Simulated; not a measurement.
# Cs2Cr2Cl6, PBE: a self-consistent calculation at fixed positions

Program: an electronic-structure code (development build), plane waves with its own PAW datasets. The cell is strained, with displaced atoms. It was generated, and needn't be a real material.

## Input

Lengths are in Å, energies in eV and positions fractional. Keys for the starting density, mixing and convergence are left out.

```yaml
crystal:
  lattice:
    - [3.6074, 6.313003, -0.103105]
    - [-3.610748, 6.314936, -0.053846]
    - [-0.042253, -0.077728, 6.506218]
  atoms:
    - { symbol: Cs, position: [0.356366, 0.345574, 0.769846] }
    - { symbol: Cs, position: [0.695166, 0.647941, 0.263516] }
    - { symbol: Cr, position: [0.011195, 0.98872, 0.016888] }
    - { symbol: Cr, position: [0.000287, 0.007746, 0.476816] }
    - { symbol: Cl, position: [0.152754, 0.669005, 0.27689] }
    - { symbol: Cl, position: [0.340492, 0.844007, 0.769537] }
    - { symbol: Cl, position: [0.149218, 0.155474, 0.274276] }
    - { symbol: Cl, position: [0.841602, 0.318101, 0.761319] }
    - { symbol: Cl, position: [0.663882, 0.179224, 0.269488] }
    - { symbol: Cl, position: [0.825128, 0.867699, 0.777498] }
kpoints:
  mp_grid: { grid: [3, 3, 3], shift: [0.0, 0.5, 0.5] }
magnetization:
  spin_polarized: false
scf:
  occupations: { method: fermi_dirac }
  lower_state_search: "off"
hamiltonian:
  pseudopotentials: { kind: paw }
  xc: pbe
basis:
  ecutwfc: 420
```

## Result

- Free energy: -24583.8886 eV per cell, -2458.3889 eV per atom (its zero depends on the PAW datasets)
- Energy extrapolated to zero smearing: -24583.6323 eV per cell
- Valence electrons: 88
- k-points at the start of the run: 14
- Spin: not polarised

Electrons near each atom are the smooth valence density's integral over a sphere (radii in Å: Cs 1.40, Cr 1.40, Cl 1.28). The spheres may overlap, only waves up to 11 Å⁻¹ are summed, and the values aren't ionic charges.

| Atom | Electrons |
|---|---|
| Cs 1 | 6.68 |
| Cs 2 | 6.68 |
| Cr 3 | 12.87 |
| Cr 4 | 12.98 |
| Cl 5 | 6.20 |
| Cl 6 | 6.16 |
| Cl 7 | 6.25 |
| Cl 8 | 6.18 |
| Cl 9 | 6.19 |
| Cl 10 | 6.19 |

Long-wave Fourier components of the smooth valence density, as its integral over the cell times exp(-iG·r), in electrons:

| h k l | d, Å | Re | Im |
|---|---|---|---|
| 0 0 1 | 6.504 | -0.12 | -3.05 |
| 1 1 0 | 6.313 | 26.8 | -0.01 |
| 0 1 0 | 6.268 | 25.1 | -1.06 |
| 1 0 0 | 6.264 | 25.2 | 0.91 |
| 1 1 -1 | 4.586 | 0.91 | 2.80 |
| 1 0 -1 | 4.566 | -1.18 | 5.02 |
| 0 1 -1 | 4.515 | -0.29 | 2.91 |
| 0 1 1 | 4.512 | 1.23 | 0.67 |
| 1 1 1 | 4.476 | -1.25 | -0.92 |
| 1 0 1 | 4.459 | -0.09 | -5.60 |
| 1 2 0 | 3.637 | 20.2 | -3.01 |
| 2 1 0 | 3.634 | 19.9 | -2.96 |
| 1 -1 0 | 3.609 | 19.6 | -1.45 |
| 0 0 2 | 3.252 | -10.6 | 8.59 |

This state isn't known to be the ground state.
